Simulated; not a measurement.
# F4Ni4Y4, PBE: a self-consistent calculation at fixed positions

Program: an electronic-structure code (development build), plane waves with its own PAW datasets. The cell is a known structure type with other elements put in, at an estimated volume. It was generated, and needn't be a real material.

## Input

Lengths are in Å, energies in eV and positions fractional. Keys for the starting density, mixing and convergence are left out.

```yaml
crystal:
  lattice:
    - [6.604283, 0.0, 0.0]
    - [0.0, 4.114007, 0.0]
    - [0.0, 0.0, 7.112162]
  atoms:
    - { symbol: F, position: [0.3068, 0.25, 0.4128] }
    - { symbol: F, position: [0.1932, 0.75, 0.9128] }
    - { symbol: F, position: [0.8068, 0.25, 0.0872] }
    - { symbol: F, position: [0.6932, 0.75, 0.5872] }
    - { symbol: Ni, position: [0.1985, 0.25, 0.0843] }
    - { symbol: Ni, position: [0.3015, 0.75, 0.5843] }
    - { symbol: Ni, position: [0.6985, 0.25, 0.4157] }
    - { symbol: Ni, position: [0.8015, 0.75, 0.9157] }
    - { symbol: "Y", position: [0.9894, 0.25, 0.7039] }
    - { symbol: "Y", position: [0.5106, 0.75, 0.2039] }
    - { symbol: "Y", position: [0.4894, 0.25, 0.7961] }
    - { symbol: "Y", position: [0.0106, 0.75, 0.2961] }
kpoints:
  mp_grid: { grid: [3, 5, 3], shift: [0.5, 0.0, 0.0] }
magnetization:
  spin_polarized: false
scf:
  occupations: { method: fermi_dirac, width: 0.0182 }
  lower_state_search: "off"
hamiltonian:
  pseudopotentials: { kind: paw }
  xc: pbe
basis:
  ecutwfc: 420
```

## Result

- Free energy: -41985.8260 eV per cell, -3498.8188 eV per atom (its zero depends on the PAW datasets)
- Energy extrapolated to zero smearing: -41985.8250 eV per cell
- Valence electrons: 144
- k-points at the start of the run: 12
- Spin: not polarised

Electrons near each atom are the smooth valence density's integral over a sphere (radii in Å: F 0.96, Ni 1.38, Y 1.40). The spheres may overlap, only waves up to 11 Å⁻¹ are summed, and the values aren't ionic charges.

| Atom | Electrons |
|---|---|
| F 1 | 6.61 |
| F 2 | 6.61 |
| F 3 | 6.61 |
| F 4 | 6.61 |
| Ni 5 | 17.44 |
| Ni 6 | 17.44 |
| Ni 7 | 17.44 |
| Ni 8 | 17.44 |
| Y 9 | 8.86 |
| Y 10 | 8.86 |
| Y 11 | 8.86 |
| Y 12 | 8.86 |

Long-wave Fourier components of the smooth valence density, as its integral over the cell times exp(-iG·r), in electrons:

| h k l | d, Å | Re | Im |
|---|---|---|---|
| 1 0 1 | 4.840 | 16.1 | 0.00 |
| 1 0 -1 | 4.840 | 16.1 | 0.00 |
| 0 1 1 | 3.561 | -17.9 | 0.00 |
| 0 1 -1 | 3.561 | 17.9 | 0.00 |
| 0 0 2 | 3.556 | 18.5 | 0.00 |
| 2 0 0 | 3.302 | -40.2 | 0.00 |
| 1 1 1 | 3.135 | -28.4 | 0.00 |
| 1 1 -1 | 3.135 | -28.4 | 0.00 |
| 1 -1 1 | 3.135 | 28.4 | 0.00 |
| 1 -1 -1 | 3.135 | 28.4 | 0.00 |
| 1 0 2 | 3.131 | -27.0 | 0.00 |
| 1 0 -2 | 3.131 | 27.0 | 0.00 |
| 2 0 1 | 2.995 | -11.7 | 0.00 |
| 2 0 -1 | 2.995 | 11.7 | 0.00 |

This state isn't known to be the ground state.
